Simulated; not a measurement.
# Br8Na4Ti2, r2SCAN: a self-consistent calculation at fixed positions

Program: an electronic-structure code (development build), plane waves with its own PAW datasets. The cell is a known structure type with other elements put in, at an estimated volume. It was generated, and needn't be a real material.

## Input

Lengths are in Å, energies in eV and positions fractional. Keys for the starting density, mixing and convergence are left out.

```yaml
crystal:
  lattice:
    - [7.141092, 0.0, 0.0]
    - [0.0, 12.332837, 0.0]
    - [0.0, 0.0, 3.966588]
  atoms:
    - { symbol: Br, position: [0.2382, 0.5449, 0.0] }
    - { symbol: Br, position: [0.7618, 0.4551, 0.0] }
    - { symbol: Br, position: [0.7382, 0.9551, 0.0] }
    - { symbol: Br, position: [0.2618, 0.0449, 0.0] }
    - { symbol: Br, position: [0.1272, 0.3021, 0.5] }
    - { symbol: Br, position: [0.8728, 0.6979, 0.5] }
    - { symbol: Br, position: [0.6272, 0.1979, 0.5] }
    - { symbol: Br, position: [0.3728, 0.8021, 0.5] }
    - { symbol: Na, position: [0.4181, 0.3179, 0.0] }
    - { symbol: Na, position: [0.5819, 0.6821, 0.0] }
    - { symbol: Na, position: [0.9181, 0.1821, 0.0] }
    - { symbol: Na, position: [0.0819, 0.8179, 0.0] }
    - { symbol: Ti, position: [0.0, 0.5, 0.5] }
    - { symbol: Ti, position: [0.5, 0.0, 0.5] }
kpoints:
  mp_grid: { grid: [3, 2, 5], shift: [0.0, 0.0, 0.5] }
magnetization:
  spin_polarized: false
scf:
  occupations: { method: fermi_dirac, width: 0.0849 }
  lower_state_search: "off"
hamiltonian:
  pseudopotentials: { kind: paw }
  xc: r2scan
basis:
  ecutwfc: 500
```

## Result

- Free energy: -33326.0393 eV per cell, -2380.4314 eV per atom (its zero depends on the PAW datasets)
- Energy extrapolated to zero smearing: -33325.8547 eV per cell
- Valence electrons: 116
- k-points at the start of the run: 12
- Spin: not polarised

Electrons near each atom are the smooth valence density's integral over a sphere (radii in Å: Br 1.40, Na 1.40, Ti 1.40). The spheres may overlap, only waves up to 11 Å⁻¹ are summed, and the values aren't ionic charges.

| Atom | Electrons |
|---|---|
| Br 1 | 6.18 |
| Br 2 | 6.18 |
| Br 3 | 6.18 |
| Br 4 | 6.18 |
| Br 5 | 6.21 |
| Br 6 | 6.21 |
| Br 7 | 6.21 |
| Br 8 | 6.21 |
| Na 9 | 8.25 |
| Na 10 | 8.25 |
| Na 11 | 8.25 |
| Na 12 | 8.25 |
| Ti 13 | 10.74 |
| Ti 14 | 10.74 |

Long-wave Fourier components of the smooth valence density, as its integral over the cell times exp(-iG·r), in electrons:

| h k l | d, Å | Re | Im |
|---|---|---|---|
| 1 1 0 | 6.180 | -15.9 | 0.00 |
| 1 -1 0 | 6.180 | -15.9 | 0.00 |
| 0 2 0 | 6.166 | 0.50 | 0.00 |
| 1 2 0 | 4.667 | 9.43 | 0.00 |
| 1 -2 0 | 4.667 | -9.43 | 0.00 |
| 0 0 1 | 3.967 | 11.8 | 0.00 |
| 2 0 0 | 3.571 | 15.4 | 0.00 |
| 1 3 0 | 3.563 | -31.8 | 0.00 |
| 1 -3 0 | 3.563 | -31.8 | 0.00 |
| 2 1 0 | 3.430 | 8.68 | 0.00 |
| 2 -1 0 | 3.430 | -8.68 | 0.00 |
| 1 1 1 | 3.338 | 27.8 | 0.00 |
| 1 1 -1 | 3.338 | 27.8 | 0.00 |
| 1 -1 1 | 3.338 | 27.8 | 0.00 |

This state isn't known to be the ground state.
